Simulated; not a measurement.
# IOH2, a composed functional: a self-consistent calculation at fixed positions

Program: an electronic-structure code (development build), plane waves with its own PAW datasets. The system is an isolated atom, molecule or cluster in a periodic box.

## Input

Lengths are in Å, energies in eV and positions fractional. Keys for the starting density, mixing and convergence are left out.

```yaml
crystal:
  lattice:
    - [10.011293, 0.0, 0.0]
    - [0.0, 12.52761, 0.0]
    - [0.0, 0.0, 9.951151]
  atoms:
    - { symbol: I, position: [0.456358982, 0.481929522, 0.501954089], spin: 1.0 }
    - { symbol: O, position: [0.464306567, 0.614192814, 0.428248059] }
    - { symbol: H, position: [0.543641018, 0.653291911, 0.444263751] }
    - { symbol: H, position: [0.467175281, 0.346708089, 0.571751941] }
kpoints:
  mp_grid: { grid: [1, 1, 1], shift: [0.0, 0.0, 0.0] }
magnetization:
  spin_polarized: true
scf:
  occupations: { method: gaussian, width: 0.117 }
hamiltonian:
  pseudopotentials: { kind: paw }
  xc: { exchange: rpw86, correlation: lda }
basis:
  ecutwfc: 420
```

## Result

- Free energy: -8236.5860 eV per cell, -2059.1465 eV per atom (its zero depends on the PAW datasets)
- Energy extrapolated to zero smearing: -8236.5820 eV per cell
- Valence electrons: 25
- k-points at the start of the run: 1
- Spin: collinear
- Total spin moment of the cell: about 1.0 μB

Electrons near each atom are the smooth valence density's integral over a sphere (radii in Å: I 1.40, O 0.95, H 0.66). The spheres may overlap, only waves up to 11 Å⁻¹ are summed, and the values aren't ionic charges. The spin moments are the program's own, from other spheres that don't overlap.

| Atom | Electrons | Spin moment, μB |
|---|---|---|
| I 1 | 15.42 | 0.06 |
| O 2 | 5.96 | 0.10 |
| H 3 | 1.11 | 0.00 |
| H 4 | 0.61 | 0.25 |

Long-wave Fourier components of the smooth valence density, as its integral over the cell times exp(-iG·r), in electrons:

| h k l | d, Å | Re | Im |
|---|---|---|---|
| 0 1 0 | 12.528 | -21.8 | 1.94 |
| 1 0 0 | 10.011 | -23.0 | -5.73 |
| 0 0 1 | 9.951 | -23.0 | -2.25 |
| 1 1 0 | 7.821 | 20.2 | 3.28 |
| 1 -1 0 | 7.821 | 19.9 | 7.07 |
| 0 1 1 | 7.792 | 22.4 | 0.07 |
| 0 1 -1 | 7.792 | 17.9 | -3.19 |
| 1 0 1 | 7.058 | 20.7 | 7.44 |
| 1 0 -1 | 7.058 | 21.5 | 3.17 |
| 0 2 0 | 6.264 | 14.5 | -2.15 |
| 1 1 1 | 6.149 | -20.5 | -5.21 |
| 1 1 -1 | 6.149 | -16.8 | -1.35 |
| 1 -1 1 | 6.149 | -16.1 | -7.52 |
| 1 -1 -1 | 6.149 | -20.9 | -5.19 |

This state isn't known to be the ground state.
